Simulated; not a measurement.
# PdNMn3, a composed functional: a self-consistent calculation at fixed positions

Program: an electronic-structure code (development build), plane waves with its own PAW datasets. The cell is a known structure type with other elements put in, then strained and with its atoms displaced. It was generated, and needn't be a real material.

## Input

Lengths are in Å, energies in eV and positions fractional. Keys for the starting density, mixing and convergence are left out.

```yaml
crystal:
  lattice:
    - [3.965797, 0.012513, 0.044562]
    - [0.012513, 3.923073, -0.069672]
    - [0.044562, -0.069672, 3.920138]
  atoms:
    - { symbol: Pd, position: [0.99634, 0.027473, 0.99887] }
    - { symbol: "N", position: [0.485628, 0.496654, 0.481047] }
    - { symbol: Mn, position: [0.97465, 0.495829, 0.505595] }
    - { symbol: Mn, position: [0.484734, 0.982852, 0.505434] }
    - { symbol: Mn, position: [0.496358, 0.493533, 0.007017] }
kpoints:
  mp_grid: { grid: [5, 5, 5], shift: [0.5, 0.0, 0.5] }
magnetization:
  spin_polarized: false
scf:
  occupations: { method: methfessel_paxton, width: 0.0126 }
  lower_state_search: "off"
hamiltonian:
  pseudopotentials: { kind: paw }
  xc: { exchange: b88, correlation: lda }
basis:
  ecutwfc: 420
```

## Result

- Free energy: -19229.5734 eV per cell, -3845.9147 eV per atom (its zero depends on the PAW datasets)
- Energy extrapolated to zero smearing: -19229.5734 eV per cell
- Valence electrons: 68
- k-points at the start of the run: 63
- Spin: not polarised

Electrons near each atom are the smooth valence density's integral over a sphere (radii in Å: Pd 1.40, N 1.02, Mn 1.40). The spheres may overlap, only waves up to 11 Å⁻¹ are summed, and the values aren't ionic charges.

| Atom | Electrons |
|---|---|
| Pd 1 | 17.38 |
| N 2 | 5.17 |
| Mn 3 | 14.83 |
| Mn 4 | 14.89 |
| Mn 5 | 14.94 |

Long-wave Fourier components of the smooth valence density, as its integral over the cell times exp(-iG·r), in electrons:

| h k l | d, Å | Re | Im |
|---|---|---|---|
| 1 0 0 | 3.965 | -2.08 | 0.46 |
| 0 1 0 | 3.921 | -2.26 | -1.97 |
| 0 0 1 | 3.917 | -1.97 | -0.07 |
| 0 1 -1 | 2.822 | 4.16 | -3.99 |
| 1 0 1 | 2.819 | 4.21 | 0.60 |
| 1 1 0 | 2.798 | 4.40 | -4.55 |
| 1 -1 0 | 2.778 | 4.01 | 0.97 |
| 1 0 -1 | 2.756 | 4.23 | -1.24 |
| 0 1 1 | 2.723 | 3.88 | -2.11 |
| 1 -1 1 | 2.312 | 32.0 | 1.21 |
| 1 1 -1 | 2.287 | 31.2 | 3.45 |
| 1 1 1 | 2.267 | 31.3 | 1.02 |
| 1 -1 -1 | 2.224 | 30.7 | 3.54 |
| 2 0 0 | 1.982 | 31.1 | 4.82 |

This state isn't known to be the ground state.
